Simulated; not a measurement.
# PSe, PBE: a self-consistent calculation at fixed positions

Program: an electronic-structure code (development build), plane waves with its own PAW datasets. The system is an isolated atom, molecule or cluster in a periodic box.

## Input

Lengths are in Å, energies in eV and positions fractional. Keys for the starting density, mixing and convergence are left out.

```yaml
crystal:
  lattice:
    - [8.14044, 0.0, 0.0]
    - [0.0, 9.18491, 0.0]
    - [0.0, 0.0, 9.36971]
  atoms:
    - { symbol: P, position: [0.223835, 0.059618, 0.615381] }
    - { symbol: Se, position: [0.972006, 0.039845, 0.457487] }
kpoints:
  mp_grid: { grid: [1, 1, 1], shift: [0.0, 0.0, 0.0] }
magnetization:
  spin_polarized: false
scf:
  occupations: { method: fermi_dirac }
  lower_state_search: "off"
hamiltonian:
  pseudopotentials: { kind: paw }
  xc: pbe
basis:
  ecutwfc: 420
```

## Result

- Free energy: -6221.4059 eV per cell, -3110.7030 eV per atom (its zero depends on the PAW datasets)
- Energy extrapolated to zero smearing: -6221.2935 eV per cell
- Valence electrons: 21
- k-points at the start of the run: 1
- Spin: not polarised

Electrons near each atom are the smooth valence density's integral over a sphere (radii in Å: P 1.39, Se 1.40). The spheres may overlap, only waves up to 11 Å⁻¹ are summed, and the values aren't ionic charges.

| Atom | Electrons |
|---|---|
| P 1 | 3.79 |
| Se 2 | 14.60 |

Long-wave Fourier components of the smooth valence density, as its integral over the cell times exp(-iG·r), in electrons:

| h k l | d, Å | Re | Im |
|---|---|---|---|
| 0 0 1 | 9.370 | -18.1 | -1.11 |
| 0 1 0 | 9.185 | 18.8 | -5.37 |
| 1 0 0 | 8.140 | 15.6 | -1.59 |
| 0 1 1 | 6.559 | -16.3 | 3.25 |
| 0 1 -1 | 6.559 | -16.3 | 5.85 |
| 1 0 1 | 6.145 | -11.1 | -2.85 |
| 1 0 -1 | 6.145 | -17.2 | 3.68 |
| 1 1 0 | 6.092 | 13.6 | -4.81 |
| 1 -1 0 | 6.092 | 15.0 | 2.68 |
| 1 1 1 | 5.107 | -10.8 | -0.51 |
| 1 1 -1 | 5.107 | -14.5 | 7.51 |
| 1 -1 1 | 5.107 | -10.1 | -5.41 |
| 1 -1 -1 | 5.107 | -16.7 | -1.15 |
| 0 0 2 | 4.685 | 11.9 | 3.65 |

This state isn't known to be the ground state.
